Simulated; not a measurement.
# Hg8La4, a composed functional: a self-consistent calculation at fixed positions

Program: an electronic-structure code (development build), plane waves with its own PAW datasets. The cell is disordered. It was generated, and needn't be a real material.

## Input

Lengths are in Å, energies in eV and positions fractional. Keys for the starting density, mixing and convergence are left out.

```yaml
crystal:
  lattice:
    - [7.733202, -0.693264, 0.608324]
    - [-0.726983, 7.427147, -0.437899]
    - [0.852013, 1.425936, 6.245327]
  atoms:
    - { symbol: Hg, position: [0.139953, 0.260488, 0.883242] }
    - { symbol: Hg, position: [0.372857, 0.746018, 0.315982] }
    - { symbol: Hg, position: [0.373659, 0.593196, 0.841913] }
    - { symbol: Hg, position: [0.033994, 0.819027, 0.599151] }
    - { symbol: Hg, position: [0.866185, 0.068326, 0.407105] }
    - { symbol: Hg, position: [0.367313, 0.165612, 0.140838] }
    - { symbol: Hg, position: [0.263157, 0.349187, 0.465833] }
    - { symbol: Hg, position: [0.044555, 0.42086, 0.209068] }
    - { symbol: La, position: [0.453371, 0.027364, 0.633523] }
    - { symbol: La, position: [0.063767, 0.843987, 0.085186] }
    - { symbol: La, position: [0.82618, 0.388909, 0.686001] }
    - { symbol: La, position: [0.656464, 0.499825, 0.201314] }
kpoints:
  mp_grid: { grid: [3, 3, 3], shift: [0.0, 0.0, 0.0] }
magnetization:
  spin_polarized: false
scf:
  occupations: { method: fermi_dirac, width: 0.1273 }
  lower_state_search: "off"
hamiltonian:
  pseudopotentials: { kind: paw }
  xc: { exchange: rpbe, correlation: pbe }
basis:
  ecutwfc: 420
```

## Result

- Free energy: -135663.2125 eV per cell, -11305.2677 eV per atom (its zero depends on the PAW datasets)
- Energy extrapolated to zero smearing: -135662.9405 eV per cell
- Valence electrons: 204
- k-points at the start of the run: 14
- Spin: not polarised

Electrons near each atom are the smooth valence density's integral over a sphere (radii in Å: Hg 1.40, La 1.40). The spheres may overlap, only waves up to 11 Å⁻¹ are summed, and the values aren't ionic charges.

| Atom | Electrons |
|---|---|
| Hg 1 | 18.85 |
| Hg 2 | 18.62 |
| Hg 3 | 18.59 |
| Hg 4 | 18.64 |
| Hg 5 | 18.68 |
| Hg 6 | 18.70 |
| Hg 7 | 18.81 |
| Hg 8 | 18.83 |
| La 9 | 8.20 |
| La 10 | 8.27 |
| La 11 | 8.22 |
| La 12 | 8.25 |

Long-wave Fourier components of the smooth valence density, as its integral over the cell times exp(-iG·r), in electrons:

| h k l | d, Å | Re | Im |
|---|---|---|---|
| 1 0 0 | 7.457 | 18.9 | -58.3 |
| 0 1 0 | 7.203 | -12.1 | -20.0 |
| 0 0 1 | 6.231 | -14.3 | -22.0 |
| 1 -1 0 | 5.881 | 11.9 | 24.4 |
| 1 0 1 | 5.407 | -11.2 | -10.4 |
| 0 1 1 | 5.236 | -24.5 | -12.0 |
| 1 1 0 | 4.683 | -0.52 | 3.19 |
| 1 1 1 | 4.333 | -23.8 | -9.53 |
| 1 0 -1 | 4.332 | -9.13 | -15.7 |
| 0 1 -1 | 4.320 | -8.06 | -8.70 |
| 1 -1 1 | 4.316 | 7.18 | 3.58 |
| 1 -1 -1 | 4.239 | -1.29 | -17.3 |
| 2 0 0 | 3.728 | 8.19 | 31.1 |
| 2 -1 0 | 3.663 | 19.8 | -12.0 |

This state isn't known to be the ground state.
